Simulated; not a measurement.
# Co4Rh4O8, PBE +U: a self-consistent calculation at fixed positions

Program: an electronic-structure code (development build), plane waves with its own PAW datasets. The cell is a known structure type with other elements put in, then strained and with its atoms displaced. It was generated, and needn't be a real material.

## Input

Lengths are in Å, energies in eV and positions fractional. Keys for the starting density, mixing and convergence are left out.

```yaml
crystal:
  lattice:
    - [5.317474, 0.060209, 0.00106]
    - [0.075749, 6.799197, -0.099852]
    - [0.001005, -0.075239, 5.237738]
  atoms:
    - { symbol: Co, position: [0.056466, 0.122371, 0.993694] }
    - { symbol: Co, position: [0.913877, 0.870879, 0.486755] }
    - { symbol: Co, position: [0.432306, 0.613723, 0.511333] }
    - { symbol: Co, position: [0.559812, 0.369366, 0.006651] }
    - { symbol: Rh, position: [0.40533, 0.15324, 0.511522] }
    - { symbol: Rh, position: [0.584827, 0.859459, 0.015197] }
    - { symbol: Rh, position: [0.089529, 0.616588, 0.998146] }
    - { symbol: Rh, position: [0.873868, 0.362613, 0.498408] }
    - { symbol: O, position: [0.094389, 0.111054, 0.346958] }
    - { symbol: O, position: [0.986545, 0.906847, 0.813812] }
    - { symbol: O, position: [0.459929, 0.589868, 0.839632] }
    - { symbol: O, position: [0.527935, 0.367993, 0.313161] }
    - { symbol: O, position: [0.392346, 0.146631, 0.892112] }
    - { symbol: O, position: [0.618224, 0.890686, 0.440011] }
    - { symbol: O, position: [0.143792, 0.599021, 0.433499] }
    - { symbol: O, position: [0.878862, 0.385045, 0.911422] }
kpoints:
  mp_grid: { grid: [4, 3, 4], shift: [0.5, 0.5, 0.0] }
magnetization:
  spin_polarized: true
scf:
  occupations: { method: fermi_dirac }
hamiltonian:
  pseudopotentials: { kind: paw }
  xc: pbe
  hubbard:
    projectors: all-electron-ortho-atomic
    sites: [{ species: Co, l: d, u_eff: 3.74 }]
basis:
  ecutwfc: 420
```

## Result

- Free energy: -50629.1242 eV per cell, -3164.3203 eV per atom (its zero depends on the PAW datasets)
- Energy extrapolated to zero smearing: -50628.9359 eV per cell
- Valence electrons: 184
- k-points at the start of the run: 24
- Spin: collinear
- Total spin moment of the cell: about 0.4 μB

Electrons near each atom are the smooth valence density's integral over a sphere (radii in Å: Co 1.39, Rh 1.40, O 0.95). The spheres may overlap, only waves up to 11 Å⁻¹ are summed, and the values aren't ionic charges. The spin moments are the program's own, from other spheres that don't overlap.

| Atom | Electrons | Spin moment, μB |
|---|---|---|
| Co 1 | 17.42 | 2.17 |
| Co 2 | 17.95 | -1.93 |
| Co 3 | 18.15 | 1.91 |
| Co 4 | 18.61 | -1.89 |
| Rh 5 | 16.65 | 0.53 |
| Rh 6 | 15.90 | 0.93 |
| Rh 7 | 16.06 | -0.75 |
| Rh 8 | 16.11 | -0.59 |
| O 9 | 5.74 | -0.01 |
| O 10 | 5.75 | 0.03 |
| O 11 | 5.78 | -0.02 |
| O 12 | 5.92 | 0.02 |
| O 13 | 5.73 | 0.10 |
| O 14 | 5.82 | 0.08 |
| O 15 | 5.80 | -0.02 |
| O 16 | 5.73 | -0.13 |

Long-wave Fourier components of the smooth valence density, as its integral over the cell times exp(-iG·r), in electrons:

| h k l | d, Å | Re | Im |
|---|---|---|---|
| 0 1 0 | 6.796 | -3.93 | -5.82 |
| 1 0 0 | 5.316 | -4.30 | 0.47 |
| 0 0 1 | 5.236 | -1.25 | 1.73 |
| 1 1 0 | 4.234 | 12.3 | 4.29 |
| 0 1 -1 | 4.207 | 1.44 | -5.43 |
| 1 -1 0 | 4.142 | 14.9 | -1.14 |
| 0 1 1 | 4.091 | -3.69 | -6.85 |
| 1 0 1 | 3.732 | 3.29 | -1.07 |
| 1 0 -1 | 3.729 | 0.07 | -2.41 |
| 0 2 0 | 3.398 | -0.16 | 1.03 |
| 1 1 -1 | 3.321 | -2.14 | -8.52 |
| 1 -1 1 | 3.278 | -0.78 | -2.65 |
| 1 1 1 | 3.264 | 2.45 | -4.41 |
| 1 -1 -1 | 3.220 | -3.39 | -2.41 |

This state isn't known to be the ground state.
